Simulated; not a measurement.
# Rh12B4Lu4, PBE: a self-consistent calculation at fixed positions

Program: an electronic-structure code (development build), plane waves with its own PAW datasets. The cell is a slab in vacuum. It was generated, and needn't be a real material.

## Input

Lengths are in Å, energies in eV and positions fractional. Keys for the starting density, mixing and convergence are left out.

```yaml
crystal:
  lattice:
    - [4.191906, 0.0, 0.0]
    - [-0.039499, -4.232636, 0.0]
    - [0.0, 0.0, 29.282479]
  atoms:
    - { symbol: Rh, position: [0.994562, 0.504817, 0.039203] }
    - { symbol: Rh, position: [0.995756, 0.489981, 0.169888] }
    - { symbol: Rh, position: [0.056873, 0.473919, 0.317571] }
    - { symbol: Rh, position: [0.055908, 0.469243, 0.46091] }
    - { symbol: Rh, position: [0.491663, 0.476895, 0.109357] }
    - { symbol: Rh, position: [0.496706, 0.468022, 0.250531] }
    - { symbol: Rh, position: [0.60138, 0.489404, 0.386682] }
    - { symbol: Rh, position: [0.590396, 0.434134, 0.521907] }
    - { symbol: Rh, position: [0.495118, 0.942775, 0.033342] }
    - { symbol: Rh, position: [0.564707, 0.972345, 0.176796] }
    - { symbol: Rh, position: [0.619287, 0.955072, 0.317001] }
    - { symbol: Rh, position: [0.585524, 0.985001, 0.458928] }
    - { symbol: B, position: [0.536799, 0.509063, 0.036521] }
    - { symbol: B, position: [0.556952, 0.487634, 0.172139] }
    - { symbol: B, position: [0.570589, 0.459732, 0.317877] }
    - { symbol: B, position: [0.5402, 0.430379, 0.454004] }
    - { symbol: Lu, position: [0.00961, 0.025576, 0.097973] }
    - { symbol: Lu, position: [0.005591, 0.003572, 0.24338] }
    - { symbol: Lu, position: [0.056815, 0.025753, 0.389154] }
    - { symbol: Lu, position: [0.067824, 0.980745, 0.526537] }
kpoints:
  mp_grid: { grid: [4, 4, 1], shift: [0.0, 0.5, 0.0] }
magnetization:
  spin_polarized: false
scf:
  occupations: { method: fermi_dirac }
  lower_state_search: "off"
hamiltonian:
  pseudopotentials: { kind: paw }
  xc: pbe
basis:
  ecutwfc: 420
```

## Result

- Free energy: -136396.1543 eV per cell, -6819.8077 eV per atom (its zero depends on the PAW datasets)
- Energy extrapolated to zero smearing: -136395.9097 eV per cell
- Valence electrons: 316
- k-points at the start of the run: 8
- Spin: not polarised

Electrons near each atom are the smooth valence density's integral over a sphere (radii in Å: Rh 1.40, B 1.15, Lu 1.40). The spheres may overlap, only waves up to 11 Å⁻¹ are summed, and the values aren't ionic charges.

| Atom | Electrons |
|---|---|
| Rh 1 | 16.48 |
| Rh 2 | 16.58 |
| Rh 3 | 16.50 |
| Rh 4 | 16.53 |
| Rh 5 | 16.66 |
| Rh 6 | 16.42 |
| Rh 7 | 16.59 |
| Rh 8 | 16.43 |
| Rh 9 | 16.42 |
| Rh 10 | 16.46 |
| Rh 11 | 16.47 |
| Rh 12 | 16.57 |
| B 13 | 3.45 |
| B 14 | 3.82 |
| B 15 | 3.54 |
| B 16 | 3.68 |
| Lu 17 | 23.07 |
| Lu 18 | 23.01 |
| Lu 19 | 23.00 |
| Lu 20 | 22.91 |

Long-wave Fourier components of the smooth valence density, as its integral over the cell times exp(-iG·r), in electrons:

| h k l | d, Å | Re | Im |
|---|---|---|---|
| 0 0 1 | 29.282 | -36.6 | -171 |
| 0 0 2 | 14.641 | 35.8 | -14.1 |
| 0 0 3 | 9.761 | -31.7 | -45.7 |
| 0 0 4 | 7.321 | 23.4 | -26.6 |
| 0 0 5 | 5.856 | -26.4 | -13.8 |
| 0 0 6 | 4.880 | 5.59 | -30.7 |
| 0 1 0 | 4.233 | 19.4 | -10.0 |
| 1 0 0 | 4.192 | 26.4 | 11.8 |
| 0 1 1 | 4.189 | -13.3 | 1.64 |
| 0 1 -1 | 4.189 | -1.63 | 17.0 |
| 0 0 7 | 4.183 | -17.8 | 14.8 |
| 1 0 1 | 4.149 | 2.59 | -15.7 |
| 1 0 -1 | 4.149 | -17.9 | 10.8 |
| 0 1 2 | 4.066 | 5.60 | -2.80 |

This state isn't known to be the ground state.
